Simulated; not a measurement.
# Lu2Sn4, PBE: a self-consistent calculation at fixed positions

Program: an electronic-structure code (development build), plane waves with its own PAW datasets. The cell is a known structure type with other elements put in, at an estimated volume. It was generated, and needn't be a real material.

## Input

Lengths are in Å, energies in eV and positions fractional. Keys for the starting density, mixing and convergence are left out.

```yaml
crystal:
  lattice:
    - [0.0, 0.0, 5.705129]
    - [3.496479, -3.496479, 2.852565]
    - [3.496479, 3.496479, -2.852565]
  atoms:
    - { symbol: Lu, position: [0.25, 0.0, 0.0] }
    - { symbol: Lu, position: [0.75, 0.0, 0.0] }
    - { symbol: Sn, position: [0.658, 0.5, 0.816] }
    - { symbol: Sn, position: [0.158, 0.184, 0.5] }
    - { symbol: Sn, position: [0.342, 0.5, 0.184] }
    - { symbol: Sn, position: [0.842, 0.816, 0.5] }
kpoints:
  mp_grid: { grid: [4, 4, 4], shift: [0.0, 0.5, 0.5] }
magnetization:
  spin_polarized: false
scf:
  occupations: { method: fermi_dirac }
  lower_state_search: "off"
hamiltonian:
  pseudopotentials: { kind: paw }
  xc: pbe
basis:
  ecutwfc: 420
```

## Result

- Free energy: -53561.7840 eV per cell, -8926.9640 eV per atom (its zero depends on the PAW datasets)
- Energy extrapolated to zero smearing: -53561.7089 eV per cell
- Valence electrons: 106
- k-points at the start of the run: 11
- Spin: not polarised

Electrons near each atom are the smooth valence density's integral over a sphere (radii in Å: Lu 1.40, Sn 1.40). The spheres may overlap, only waves up to 11 Å⁻¹ are summed, and the values aren't ionic charges.

| Atom | Electrons |
|---|---|
| Lu 1 | 23.21 |
| Lu 2 | 23.21 |
| Sn 3 | 12.32 |
| Sn 4 | 12.32 |
| Sn 5 | 12.32 |
| Sn 6 | 12.32 |

Long-wave Fourier components of the smooth valence density, as the integral over the cell of the density times exp(-iG·r), in electrons:

| h k l | d, Å | Re | Im |
|---|---|---|---|
| 0 0 1 | 4.945 | 29.4 | 0.00 |
| 0 1 0 | 4.945 | 29.4 | 0.00 |
| 0 1 1 | 3.497 | 22.5 | 0.00 |
| 0 1 -1 | 3.497 | 22.5 | 0.00 |
| 2 1 -1 | 2.853 | -1.91 | 0.00 |
| 1 0 1 | 2.742 | -23.0 | 0.00 |
| 1 0 -2 | 2.742 | 23.0 | 0.00 |
| 1 1 1 | 2.742 | 23.0 | 0.00 |
| 1 1 -2 | 2.742 | -23.0 | 0.00 |
| 1 2 0 | 2.742 | -23.0 | 0.00 |
| 1 2 -1 | 2.742 | 23.0 | 0.00 |
| 1 -1 0 | 2.742 | 23.0 | 0.00 |
| 1 -1 -1 | 2.742 | -23.0 | 0.00 |
| 0 0 2 | 2.472 | 34.4 | 0.00 |

This state isn't known to be the ground state.
